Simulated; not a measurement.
# Cs2SbAgCl5Zr, r2SCAN: a self-consistent calculation at fixed positions

Program: an electronic-structure code (development build), plane waves with its own PAW datasets. The cell is a crystal's, with a point defect. It was generated, and needn't be a real material.

## Input

Lengths are in Å, energies in eV and positions fractional. Keys for the starting density, mixing and convergence are left out.

```yaml
crystal:
  lattice:
    - [-0.004952, 5.178868, 5.089774]
    - [5.156032, 0.021829, 5.062993]
    - [5.180171, 5.176226, -0.002309]
  atoms:
    - { symbol: Cs, position: [0.227322, 0.267129, 0.222406] }
    - { symbol: Cs, position: [0.68274, 0.765528, 0.734245] }
    - { symbol: Sb, position: [0.96577, 0.995648, 0.01904] }
    - { symbol: Ag, position: [0.502674, 0.482543, 0.535024] }
    - { symbol: Cl, position: [0.760022, 0.265317, 0.235389] }
    - { symbol: Zr, position: [0.224684, 0.775884, 0.240407] }
    - { symbol: Cl, position: [0.297376, 0.700569, 0.721333] }
    - { symbol: Cl, position: [0.754582, 0.289828, 0.723756] }
    - { symbol: Cl, position: [0.208749, 0.257702, 0.806977] }
    - { symbol: Cl, position: [0.725827, 0.742896, 0.289247] }
kpoints:
  mp_grid: { grid: [3, 3, 3], shift: [0.5, 0.0, 0.5] }
magnetization:
  spin_polarized: false
scf:
  occupations: { method: fermi_dirac }
  lower_state_search: "off"
hamiltonian:
  pseudopotentials: { kind: paw }
  xc: r2scan
basis:
  ecutwfc: 500
```

## Result

- Free energy: -35091.2966 eV per cell, -3509.1297 eV per atom (its zero depends on the PAW datasets)
- Energy extrapolated to zero smearing: -35091.1694 eV per cell
- Valence electrons: 99
- k-points at the start of the run: 14
- Spin: not polarised

Electrons near each atom are the smooth valence density's integral over a sphere (radii in Å: Cs 1.40, Sb 1.40, Ag 1.40, Cl 1.28, Zr 1.40). The spheres may overlap, only waves up to 11 Å⁻¹ are summed, and the values aren't ionic charges.

| Atom | Electrons |
|---|---|
| Cs 1 | 6.71 |
| Cs 2 | 6.71 |
| Sb 3 | 13.30 |
| Ag 4 | 18.53 |
| Cl 5 | 6.26 |
| Zr 6 | 10.12 |
| Cl 7 | 6.48 |
| Cl 8 | 6.36 |
| Cl 9 | 6.27 |
| Cl 10 | 6.32 |

Long-wave Fourier components of the smooth valence density, as its integral over the cell times exp(-iG·r), in electrons:

| h k l | d, Å | Re | Im |
|---|---|---|---|
| 1 0 0 | 5.946 | -5.18 | -0.77 |
| 0 0 1 | 5.941 | -3.59 | -1.76 |
| 1 1 1 | 5.938 | -3.60 | 0.43 |
| 0 1 0 | 5.904 | -6.96 | 2.11 |
| 0 1 1 | 5.170 | 31.1 | -10.6 |
| 1 0 1 | 5.167 | 25.2 | -11.9 |
| 1 1 0 | 5.077 | 31.0 | -2.27 |
| 1 1 2 | 3.662 | 19.0 | -7.51 |
| 1 -1 0 | 3.648 | 21.1 | 4.04 |
| 1 0 -1 | 3.633 | 27.2 | 5.66 |
| 2 1 1 | 3.630 | 19.0 | 2.88 |
| 0 1 -1 | 3.613 | 20.5 | 4.77 |
| 1 2 1 | 3.612 | 26.6 | 0.23 |
| 0 1 2 | 3.119 | -1.39 | -0.25 |

This state isn't known to be the ground state.
